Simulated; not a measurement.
# InNi2Mg, r2SCAN +U: a self-consistent calculation at fixed positions

Program: an electronic-structure code (development build), plane waves with its own PAW datasets. The cell is a known structure type with other elements put in, then strained and with its atoms displaced. It was generated, and needn't be a real material.

## Input

Lengths are in Å, energies in eV and positions fractional. Keys for the starting density, mixing and convergence are left out.

```yaml
crystal:
  lattice:
    - [0.038239, 2.985623, 2.874999]
    - [3.015614, -0.008349, 2.921587]
    - [2.930146, 2.946742, 0.077119]
  symmetry: { detect: false, time_reversal: true }
  atoms:
    - { symbol: In, position: [0.529297, 0.469408, 0.500107] }
    - { symbol: Ni, position: [0.277037, 0.229636, 0.268624], spin: 2.0 }
    - { symbol: Ni, position: [0.754397, 0.737646, 0.74483], spin: -2.0 }
    - { symbol: Mg, position: [0.992659, 0.998105, 0.979809] }
kpoints:
  mp_grid: { grid: [5, 5, 5], shift: [0.5, 0.5, 0.5] }
magnetization:
  spin_polarized: true
  magnetic_field: -53.98
scf:
  occupations: { method: fermi_dirac }
  lower_state_search: "off"
hamiltonian:
  pseudopotentials: { kind: paw }
  xc: r2scan
  hubbard:
    projectors: all-electron-ortho-atomic
    sites: [{ l: d, u_eff: 2.23, site: 1 }, { l: d, u_eff: 2.23, site: 2 }]
basis:
  ecutwfc: 500
```

## Result

- Free energy: -19227.1579 eV per cell, -4806.7895 eV per atom (its zero depends on the PAW datasets)
- Energy extrapolated to zero smearing: -19227.1298 eV per cell
- Valence electrons: 59
- k-points at the start of the run: 63
- Spin: collinear
- Total spin moment of the cell: about 0.0 μB

Electrons near each atom are the smooth valence density's integral over a sphere (radii in Å: In 1.40, Ni 1.38, Mg 1.40). The spheres may overlap, only waves up to 11 Å⁻¹ are summed, and the values aren't ionic charges. The spin moments are the program's own, from other spheres that don't overlap.

| Atom | Electrons | Spin moment, μB |
|---|---|---|
| In 1 | 12.04 | 0.00 |
| Ni 2 | 18.02 | -0.01 |
| Ni 3 | 18.00 | -0.01 |
| Mg 4 | 9.62 | 0.00 |

Long-wave Fourier components of the smooth valence density, as its integral over the cell times exp(-iG·r), in electrons:

| h k l | d, Å | Re | Im |
|---|---|---|---|
| 0 1 0 | 3.433 | 0.01 | -1.46 |
| 1 1 1 | 3.422 | 2.52 | 1.20 |
| 1 0 0 | 3.359 | -2.73 | 2.08 |
| 0 0 1 | 3.301 | -2.97 | 1.04 |
| 1 0 1 | 2.970 | -12.4 | 3.66 |
| 0 1 1 | 2.951 | -12.8 | 0.77 |
| 1 1 0 | 2.858 | -12.5 | 0.36 |
| 1 -1 0 | 2.111 | 32.1 | -6.05 |
| 1 2 1 | 2.098 | 32.5 | 3.56 |
| 1 1 2 | 2.077 | 31.8 | 0.11 |
| 2 1 1 | 2.071 | 31.6 | -2.44 |
| 0 1 -1 | 2.048 | 31.7 | 3.36 |
| 1 0 -1 | 2.011 | 31.5 | -2.52 |
| 0 2 1 | 1.803 | 2.03 | -0.62 |

This state isn't known to be the ground state.
